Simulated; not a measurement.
# Fe2O4, PBE +U: a self-consistent calculation at fixed positions

Program: an electronic-structure code (development build), plane waves with its own PAW datasets. The cell is a known structure type with other elements put in, at an estimated volume. It was generated, and needn't be a real material.

## Input

Lengths are in Å, energies in eV and positions fractional. Keys for the starting density, mixing and convergence are left out.

```yaml
crystal:
  lattice:
    - [4.52014297, 0.0, 0.0]
    - [0.0, 4.52014297, 0.0]
    - [0.0, 0.0, 2.97132356]
  atoms:
    - { symbol: Fe, position: [0.0, 0.0, 0.0], spin: 4.0 }
    - { symbol: Fe, position: [0.5, 0.5, 0.5], spin: -4.0 }
    - { symbol: O, position: [0.304, 0.304, 0.0] }
    - { symbol: O, position: [0.696, 0.696, 0.0] }
    - { symbol: O, position: [0.804, 0.196, 0.5] }
    - { symbol: O, position: [0.196, 0.804, 0.5] }
kpoints:
  mp_grid: { grid: [4, 4, 6], shift: [0.5, 0.5, 0.5] }
magnetization:
  spin_polarized: true
scf:
  occupations: { method: fermi_dirac, width: 0.0108 }
hamiltonian:
  pseudopotentials: { kind: paw }
  xc: pbe
  hubbard:
    projectors: all-electron-ortho-atomic
    sites: [{ species: Fe, l: d, u_eff: 1.6 }]
basis:
  ecutwfc: 420
```

## Result

- Free energy: -11225.2079 eV per cell, -1870.8680 eV per atom (its zero depends on the PAW datasets)
- Energy extrapolated to zero smearing: -11225.2079 eV per cell
- Valence electrons: 56
- k-points at the start of the run: 18
- Spin: collinear
- Total spin moment of the cell: about 0.0 μB

Electrons near each atom are the smooth valence density's integral over a sphere (radii in Å: Fe 1.40, O 0.95). The spheres may overlap, only waves up to 11 Å⁻¹ are summed, and the values aren't ionic charges. The spin moments are the program's own, from other spheres that don't overlap.

| Atom | Electrons | Spin moment, μB |
|---|---|---|
| Fe 1 | 16.42 | 1.76 |
| Fe 2 | 16.42 | -1.76 |
| O 3 | 5.61 | -0.01 |
| O 4 | 5.61 | -0.01 |
| O 5 | 5.61 | 0.01 |
| O 6 | 5.61 | 0.01 |

Long-wave Fourier components of the smooth valence density, as its integral over the cell times exp(-iG·r), in electrons:

| h k l | d, Å | Re | Im |
|---|---|---|---|
| 1 1 0 | 3.196 | 25.1 | 0.00 |
| 1 -1 0 | 3.196 | 25.1 | 0.00 |
| 0 1 1 | 2.483 | 14.8 | 0.00 |
| 0 1 -1 | 2.483 | 14.8 | 0.00 |
| 1 0 1 | 2.483 | 14.8 | 0.00 |
| 1 0 -1 | 2.483 | 14.8 | 0.00 |
| 0 2 0 | 2.260 | 7.90 | 0.00 |
| 2 0 0 | 2.260 | 7.90 | 0.00 |
| 1 1 1 | 2.176 | -11.7 | 0.00 |
| 1 1 -1 | 2.176 | -11.7 | 0.00 |
| 1 -1 1 | 2.176 | 11.7 | 0.00 |
| 1 -1 -1 | 2.176 | 11.7 | 0.00 |
| 1 2 0 | 2.022 | 7.30 | 0.00 |
| 1 -2 0 | 2.022 | -7.30 | 0.00 |

This state isn't known to be the ground state.
